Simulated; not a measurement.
# C4Ag2, PBE: a self-consistent calculation at fixed positions

Program: an electronic-structure code (development build), plane waves with its own PAW datasets. The cell is a known structure type with other elements put in, then strained and with its atoms displaced. It was generated, and needn't be a real material.

## Input

Lengths are in Å, energies in eV and positions fractional. Keys for the starting density, mixing and convergence are left out.

```yaml
crystal:
  lattice:
    - [3.187208, -0.004458, -0.016857]
    - [-0.004458, 3.207821, 0.014336]
    - [-0.034525, 0.029363, 6.550189]
  atoms:
    - { symbol: C, position: [0.000828, 0.51342, 0.329438] }
    - { symbol: C, position: [0.504318, 0.009499, 0.694214] }
    - { symbol: C, position: [0.995891, 0.034999, 0.002772] }
    - { symbol: C, position: [0.482032, 0.49846, 0.995237] }
    - { symbol: Ag, position: [0.966691, 0.50958, 0.735546] }
    - { symbol: Ag, position: [0.493684, 0.013, 0.263074] }
kpoints:
  mp_grid: { grid: [6, 6, 3], shift: [0.0, 0.0, 0.0] }
magnetization:
  spin_polarized: false
scf:
  occupations: { method: fermi_dirac }
  lower_state_search: "off"
hamiltonian:
  pseudopotentials: { kind: paw }
  xc: pbe
basis:
  ecutwfc: 420
```

## Result

- Free energy: -16165.9041 eV per cell, -2694.3173 eV per atom (its zero depends on the PAW datasets)
- Energy extrapolated to zero smearing: -16165.8531 eV per cell
- Valence electrons: 54
- k-points at the start of the run: 56
- Spin: not polarised

Electrons near each atom are the smooth valence density's integral over a sphere (radii in Å: C 1.06, Ag 1.40). The spheres may overlap, only waves up to 11 Å⁻¹ are summed, and the values aren't ionic charges.

| Atom | Electrons |
|---|---|
| C 1 | 3.31 |
| C 2 | 3.35 |
| C 3 | 3.30 |
| C 4 | 3.30 |
| Ag 5 | 18.37 |
| Ag 6 | 18.30 |

Long-wave Fourier components of the smooth valence density, as its integral over the cell times exp(-iG·r), in electrons:

| h k l | d, Å | Re | Im |
|---|---|---|---|
| 0 0 1 | 6.550 | 1.11 | 0.24 |
| 0 0 2 | 3.275 | -24.5 | 0.29 |
| 0 1 0 | 3.208 | -0.07 | -0.73 |
| 1 0 0 | 3.187 | -0.26 | 2.06 |
| 0 1 1 | 2.891 | -1.11 | -21.0 |
| 1 0 -1 | 2.878 | 2.71 | -20.4 |
| 0 1 -1 | 2.871 | 1.78 | 19.9 |
| 1 0 1 | 2.854 | -3.38 | 19.5 |
| 0 1 2 | 2.302 | -0.33 | 0.88 |
| 1 0 -2 | 2.296 | 0.10 | -0.57 |
| 0 1 -2 | 2.281 | -0.44 | -1.08 |
| 1 0 2 | 2.272 | 1.05 | -2.98 |
| 1 -1 0 | 2.264 | -19.0 | -3.45 |
| 1 1 0 | 2.258 | -19.2 | -0.91 |

This state isn't known to be the ground state.
